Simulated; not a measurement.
# I6Rb2Te, PBE: a self-consistent calculation at fixed positions

Program: an electronic-structure code (development build), plane waves with its own PAW datasets. The cell is a known structure type with other elements put in, at an estimated volume. It was generated, and needn't be a real material.

## Input

Lengths are in Å, energies in eV and positions fractional. Keys for the starting density, mixing and convergence are left out.

```yaml
crystal:
  lattice:
    - [0.0, 5.867846, 5.867846]
    - [5.867846, 0.0, 5.867846]
    - [5.867846, 5.867846, 0.0]
  atoms:
    - { symbol: I, position: [0.75, 0.25, 0.25] }
    - { symbol: I, position: [0.25, 0.75, 0.25] }
    - { symbol: I, position: [0.25, 0.75, 0.75] }
    - { symbol: I, position: [0.75, 0.25, 0.75] }
    - { symbol: I, position: [0.25, 0.25, 0.75] }
    - { symbol: I, position: [0.75, 0.75, 0.25] }
    - { symbol: Rb, position: [0.25, 0.25, 0.25] }
    - { symbol: Rb, position: [0.75, 0.75, 0.75] }
    - { symbol: Te, position: [0.0, 0.0, 0.0] }
kpoints:
  mp_grid: { grid: [3, 3, 3], shift: [0.0, 0.0, 0.0] }
magnetization:
  spin_polarized: false
scf:
  occupations: { method: fermi_dirac }
  lower_state_search: "off"
hamiltonian:
  pseudopotentials: { kind: paw }
  xc: pbe
basis:
  ecutwfc: 420
```

## Result

- Free energy: -58599.0412 eV per cell, -6511.0046 eV per atom (its zero depends on the PAW datasets)
- Energy extrapolated to zero smearing: -58599.0408 eV per cell
- Valence electrons: 136
- k-points at the start of the run: 4
- Spin: not polarised

Electrons near each atom are the smooth valence density's integral over a sphere (radii in Å: I 1.40, Rb 1.40, Te 1.40). The spheres may overlap, only waves up to 11 Å⁻¹ are summed, and the values aren't ionic charges.

| Atom | Electrons |
|---|---|
| I 1 | 15.07 |
| I 2 | 15.07 |
| I 3 | 15.07 |
| I 4 | 15.07 |
| I 5 | 15.07 |
| I 6 | 15.07 |
| Rb 7 | 7.42 |
| Rb 8 | 7.42 |
| Te 9 | 13.83 |

Long-wave Fourier components of the smooth valence density, as its integral over the cell times exp(-iG·r), in electrons:

| h k l | d, Å | Re | Im |
|---|---|---|---|
| 1 1 1 | 6.776 | 14.0 | 0.00 |
| 0 0 1 | 6.776 | 14.0 | 0.00 |
| 0 1 0 | 6.776 | 14.0 | 0.00 |
| 1 0 0 | 6.776 | 14.0 | 0.00 |
| 0 1 1 | 5.868 | 28.6 | 0.00 |
| 1 0 1 | 5.868 | 28.6 | 0.00 |
| 1 1 0 | 5.868 | 28.6 | 0.00 |
| 1 1 2 | 4.149 | -2.62 | 0.00 |
| 1 -1 0 | 4.149 | -2.62 | 0.00 |
| 0 1 -1 | 4.149 | -2.62 | 0.00 |
| 1 0 -1 | 4.149 | -2.62 | 0.00 |
| 1 2 1 | 4.149 | -2.62 | 0.00 |
| 2 1 1 | 4.149 | -2.62 | 0.00 |
| 1 -1 1 | 3.538 | 10.5 | 0.00 |

This state isn't known to be the ground state.
